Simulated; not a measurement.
# Ir4Gd2Sn4AsTi2Sb2, PBE: a self-consistent calculation at fixed positions

Program: an electronic-structure code (development build), plane waves with its own PAW datasets. The cell is a stack of two films. It was generated, and needn't be a real material.

## Input

Lengths are in Å, energies in eV and positions fractional. Keys for the starting density, mixing and convergence are left out.

```yaml
crystal:
  lattice:
    - [4.444869, 0.030747, -0.035378]
    - [0.059245, 8.548585, 0.085208]
    - [-0.073171, 0.09146, 9.327203]
  atoms:
    - { symbol: Ir, position: [0.498231, 0.67393, 0.141806] }
    - { symbol: Ir, position: [0.013702, 0.391329, 0.416265] }
    - { symbol: Gd, position: [0.51299, 0.291064, 0.139586] }
    - { symbol: Gd, position: [0.999221, 0.791916, 0.411006] }
    - { symbol: Sn, position: [0.022456, 0.540092, 0.148624] }
    - { symbol: Sn, position: [0.490901, 0.547865, 0.41534] }
    - { symbol: Ir, position: [0.025132, 0.041977, 0.1444] }
    - { symbol: Ir, position: [0.511892, 0.04719, 0.400836] }
    - { symbol: Sn, position: [0.509746, 0.929212, 0.145921] }
    - { symbol: Sn, position: [0.037903, 0.136306, 0.40753] }
    - { symbol: As, position: [0.764329, 0.145746, 0.668171] }
    - { symbol: Ti, position: [0.270153, 0.786645, 0.788697] }
    - { symbol: Ti, position: [0.806985, 0.526707, 0.906346] }
    - { symbol: Sb, position: [0.291823, 0.399182, 0.777563] }
    - { symbol: Sb, position: [0.768658, 0.918188, 0.893262] }
kpoints:
  mp_grid: { grid: [4, 2, 2], shift: [0.0, 0.0, 0.0] }
magnetization:
  spin_polarized: false
scf:
  occupations: { method: fermi_dirac }
  lower_state_search: "off"
hamiltonian:
  pseudopotentials: { kind: paw }
  xc: pbe
basis:
  ecutwfc: 420
```

## Result

- Free energy: -113304.9475 eV per cell, -7553.6632 eV per atom (its zero depends on the PAW datasets)
- Energy extrapolated to zero smearing: -113303.9278 eV per cell
- Valence electrons: 229
- k-points at the start of the run: 12
- Spin: not polarised

Electrons near each atom are the smooth valence density's integral over a sphere (radii in Å: Ir 1.40, Gd 1.40, Sn 1.40, As 1.40, Ti 1.40, Sb 1.40). The spheres may overlap, only waves up to 11 Å⁻¹ are summed, and the values aren't ionic charges.

| Atom | Electrons |
|---|---|
| Ir 1 | 16.48 |
| Ir 2 | 16.31 |
| Gd 3 | 15.87 |
| Gd 4 | 15.88 |
| Sn 5 | 12.76 |
| Sn 6 | 12.47 |
| Ir 7 | 16.25 |
| Ir 8 | 16.32 |
| Sn 9 | 13.30 |
| Sn 10 | 13.41 |
| As 11 | 13.74 |
| Ti 12 | 10.60 |
| Ti 13 | 10.86 |
| Sb 14 | 13.07 |
| Sb 15 | 13.28 |

Long-wave Fourier components of the smooth valence density, as its integral over the cell times exp(-iG·r), in electrons:

| h k l | d, Å | Re | Im |
|---|---|---|---|
| 0 0 1 | 9.325 | 1.57 | -46.9 |
| 0 1 0 | 8.547 | 7.26 | -1.85 |
| 0 1 1 | 6.364 | -3.11 | 12.9 |
| 0 1 -1 | 6.239 | -6.85 | 22.7 |
| 0 0 2 | 4.662 | -7.44 | 13.6 |
| 1 0 0 | 4.444 | 1.05 | 6.73 |
| 0 2 0 | 4.273 | 23.3 | -1.78 |
| 0 1 2 | 4.128 | -11.7 | -2.89 |
| 0 1 -2 | 4.059 | 10.4 | 8.49 |
| 1 0 -1 | 4.037 | -11.6 | 3.79 |
| 1 0 1 | 3.987 | -22.9 | 10.3 |
| 1 1 0 | 3.966 | 4.04 | 10.2 |
| 1 -1 0 | 3.920 | -2.68 | 20.1 |
| 0 2 1 | 3.914 | -8.29 | 1.54 |

This state isn't known to be the ground state.
